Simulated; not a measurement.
# N2As4, HSE06: a self-consistent calculation at fixed positions

Program: an electronic-structure code (development build), plane waves with its own PAW datasets. The cell is a known structure type with other elements put in, at an estimated volume. It was generated, and needn't be a real material.

## Input

Lengths are in Å, energies in eV and positions fractional. Keys for the starting density, mixing and convergence are left out.

```yaml
crystal:
  lattice:
    - [0.0, 3.140818, 0.0]
    - [4.314818, -1.570409, 0.0]
    - [-0.714365, 1.570409, -6.402825]
  atoms:
    - { symbol: "N", position: [0.8452, 0.3922, 0.7018] }
    - { symbol: "N", position: [0.1548, 0.6078, 0.2982] }
    - { symbol: As, position: [0.1665, 0.2568, 0.9688] }
    - { symbol: As, position: [0.8785, 0.7432, 0.0312] }
    - { symbol: As, position: [0.5933, 0.8021, 0.6067] }
    - { symbol: As, position: [0.3979, 0.1979, 0.3933] }
kpoints:
  mp_grid: { grid: [4, 3, 2], shift: [0, 0, 0] }
magnetization:
  spin_polarized: false
scf:
  occupations: { method: fermi_dirac }
hamiltonian:
  pseudopotentials: { kind: paw }
  xc: hse06
basis:
  ecutwfc: 420
```

## Result

The hybrid ran on the mesh above. Its free energy and density were then corrected to a 6×4×3 mesh, by adding the change that a PBE run showed between the two meshes.

- Free energy: -20186.2464 eV per cell, -3364.3744 eV per atom (its zero depends on the PAW datasets)
- Valence electrons: 70
- k-points at the start of the run: 14
- Spin: not polarised

Electrons near each atom are the smooth valence density's integral over a sphere (radii in Å: N 1.02, As 1.40). The spheres may overlap, only waves up to 11 Å⁻¹ are summed, and the values aren't ionic charges.

| Atom | Electrons |
|---|---|
| N 1 | 4.49 |
| N 2 | 4.49 |
| As 3 | 14.05 |
| As 4 | 14.05 |
| As 5 | 13.69 |
| As 6 | 13.69 |

Long-wave Fourier components of the smooth valence density, as its integral over the cell times exp(-iG·r), in electrons:

| h k l | d, Å | Re | Im |
|---|---|---|---|
| 0 0 1 | 6.403 | 2.59 | 0.00 |
| 0 1 0 | 4.288 | 0.26 | 0.00 |
| 0 1 -1 | 3.761 | -0.61 | 0.00 |
| 0 1 1 | 3.393 | -8.64 | 0.00 |
| 0 0 2 | 3.201 | 18.1 | 0.00 |
| 1 0 0 | 2.898 | -0.32 | -2.13 |
| 1 -1 1 | 2.898 | -0.32 | -2.13 |
| 1 0 1 | 2.850 | 13.8 | -1.90 |
| 1 -1 0 | 2.850 | 13.8 | -1.90 |
| 0 1 -2 | 2.714 | -17.4 | 0.00 |
| 1 0 -1 | 2.471 | 28.3 | -0.65 |
| 1 -1 2 | 2.471 | 28.3 | -0.65 |
| 0 1 2 | 2.439 | 24.4 | 0.00 |
| 1 0 2 | 2.384 | 20.8 | -1.87 |

This state isn't known to be the ground state.
